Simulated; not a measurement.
# CoScF6, PBE +U: a self-consistent calculation at fixed positions

Program: an electronic-structure code (development build), plane waves with its own PAW datasets. The cell is a known structure type with other elements put in, then strained and with its atoms displaced. It was generated, and needn't be a real material.

## Input

Lengths are in Å, energies in eV and positions fractional. Keys for the starting density, mixing and convergence are left out.

```yaml
crystal:
  lattice:
    - [5.459392, -0.002225, 0.001636]
    - [-2.731623, 4.728172, -0.009009]
    - [-2.728944, 1.568735, 4.659844]
  atoms:
    - { symbol: Co, position: [0.94959, 8.4e-05, 0.012828] }
    - { symbol: Sc, position: [0.492288, 0.523208, 0.479378] }
    - { symbol: F, position: [0.21394, 0.298685, 0.233948] }
    - { symbol: F, position: [0.735534, 0.665613, 0.223144] }
    - { symbol: F, position: [0.349791, 0.855549, 0.211034] }
    - { symbol: F, position: [0.851584, 0.724252, 0.776641] }
    - { symbol: F, position: [0.252287, 0.311656, 0.785339] }
    - { symbol: F, position: [0.579384, 0.134477, 0.713694] }
kpoints:
  mp_grid: { grid: [4, 4, 4], shift: [0.0, 0.5, 0.5] }
magnetization:
  spin_polarized: true
scf:
  occupations: { method: fermi_dirac }
hamiltonian:
  pseudopotentials: { kind: paw }
  xc: pbe
  hubbard:
    projectors: all-electron-ortho-atomic
    sites: [{ species: Co, l: d, u: 4.45, j: 1.0 }]
basis:
  ecutwfc: 420
```

## Result

- Free energy: -12115.4827 eV per cell, -1514.4353 eV per atom (its zero depends on the PAW datasets)
- Energy extrapolated to zero smearing: -12115.4798 eV per cell
- Valence electrons: 70
- k-points at the start of the run: 32
- Spin: collinear
- Total spin moment of the cell: about 4.0 μB

Electrons near each atom are the smooth valence density's integral over a sphere (radii in Å: Co 1.39, Sc 1.40, F 0.96). The spheres may overlap, only waves up to 11 Å⁻¹ are summed, and the values aren't ionic charges. The spin moments are the program's own, from other spheres that don't overlap.

| Atom | Electrons | Spin moment, μB |
|---|---|---|
| Co 1 | 16.22 | 2.94 |
| Sc 2 | 10.24 | 0.01 |
| F 3 | 6.75 | 0.07 |
| F 4 | 6.73 | 0.18 |
| F 5 | 6.70 | 0.06 |
| F 6 | 6.68 | 0.09 |
| F 7 | 6.65 | 0.17 |
| F 8 | 6.68 | 0.11 |

Eigenvalues of the Hubbard occupation matrices (spin up; spin down):

- Co 1 3d: 0.99 1.00 1.00 1.00 1.00; 0.10 0.14 0.16 0.40 1.00

Long-wave Fourier components of the smooth valence density, as its integral over the cell times exp(-iG·r), in electrons:

| h k l | d, Å | Re | Im |
|---|---|---|---|
| 0 0 1 | 4.663 | 10.5 | -2.19 |
| 0 1 0 | 4.483 | 5.83 | 1.21 |
| 1 -1 -1 | 4.477 | 3.67 | 5.52 |
| 1 0 0 | 4.476 | 0.62 | 0.70 |
| 1 -1 0 | 3.922 | 28.9 | 1.67 |
| 1 0 -1 | 3.918 | 27.4 | 1.67 |
| 0 1 1 | 3.910 | 27.5 | 3.02 |
| 0 1 -1 | 2.816 | 9.21 | -0.39 |
| 1 0 1 | 2.810 | 12.4 | 2.95 |
| 1 -1 -2 | 2.809 | 9.27 | 2.66 |
| 1 -2 -1 | 2.730 | 4.97 | 6.24 |
| 2 -1 -1 | 2.730 | 5.98 | 5.27 |
| 1 1 0 | 2.728 | -1.68 | 4.97 |
| 1 -1 1 | 2.410 | 11.7 | 0.46 |

This state isn't known to be the ground state.
